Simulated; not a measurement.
# Si2Fe2Se, a composed functional: a self-consistent calculation at fixed positions

Program: an electronic-structure code (development build), plane waves with its own PAW datasets. The cell is a known structure type with other elements put in, then strained and with its atoms displaced. It was generated, and needn't be a real material.

## Input

Lengths are in Å, energies in eV and positions fractional. Keys for the starting density, mixing and convergence are left out.

```yaml
crystal:
  lattice:
    - [-0.005696, 3.905947, -0.013702]
    - [4.048497, -0.005696, 0.172067]
    - [1.794217, 1.968216, -5.023181]
  atoms:
    - { symbol: Si, position: [0.386587, 0.359438, 0.272671] }
    - { symbol: Si, position: [0.620201, 0.583723, 0.78412] }
    - { symbol: Fe, position: [0.725068, 0.205977, 0.567703] }
    - { symbol: Fe, position: [0.230957, 0.77658, 0.517397] }
    - { symbol: Se, position: [0.04632, 0.022046, 0.978851] }
kpoints:
  mp_grid: { grid: [3, 3, 2], shift: [0, 0, 0] }
magnetization:
  spin_polarized: false
scf:
  occupations: { method: fermi_dirac }
hamiltonian:
  pseudopotentials: { kind: paw }
  xc:
    exchange: pbe
    correlation: pbe
    exx: [{ coeff: 0.29, omega: 1.194 }, { coeff: 0.092 }]
basis:
  ecutwfc: 420
```

## Result

The hybrid ran on the mesh above. Its free energy and density were then corrected to a 5×5×4 mesh, by adding the change that a PBE run showed between the two meshes.

- Free energy: -15697.0933 eV per cell, -3139.4187 eV per atom (its zero depends on the PAW datasets)
- Valence electrons: 56
- k-points at the start of the run: 10
- Spin: not polarised

Electrons near each atom are the smooth valence density's integral over a sphere (radii in Å: Si 1.40, Fe 1.40, Se 1.40). The spheres may overlap, only waves up to 11 Å⁻¹ are summed, and the values aren't ionic charges.

| Atom | Electrons |
|---|---|
| Si 1 | 3.42 |
| Si 2 | 3.61 |
| Fe 3 | 15.89 |
| Fe 4 | 15.80 |
| Se 5 | 14.75 |

Long-wave Fourier components of the smooth valence density, as its integral over the cell times exp(-iG·r), in electrons:

| h k l | d, Å | Re | Im |
|---|---|---|---|
| 0 0 1 | 5.088 | -13.1 | 9.09 |
| 0 1 0 | 3.869 | 15.2 | -1.90 |
| 1 0 1 | 3.655 | 6.17 | -1.04 |
| 0 1 1 | 3.645 | 8.29 | 0.26 |
| 1 0 0 | 3.638 | 8.66 | -3.40 |
| 1 -1 0 | 2.810 | -9.57 | -3.78 |
| 1 1 1 | 2.804 | -10.3 | -1.39 |
| 0 1 -1 | 2.716 | 3.00 | -4.88 |
| 1 0 2 | 2.570 | 16.1 | -2.91 |
| 1 0 -1 | 2.552 | 12.9 | -2.46 |
| 0 0 2 | 2.544 | 25.3 | -7.05 |
| 1 -1 1 | 2.531 | 28.5 | -3.68 |
| 1 1 0 | 2.515 | 28.2 | -0.13 |
| 0 1 2 | 2.493 | 8.51 | 2.05 |

This state isn't known to be the ground state.
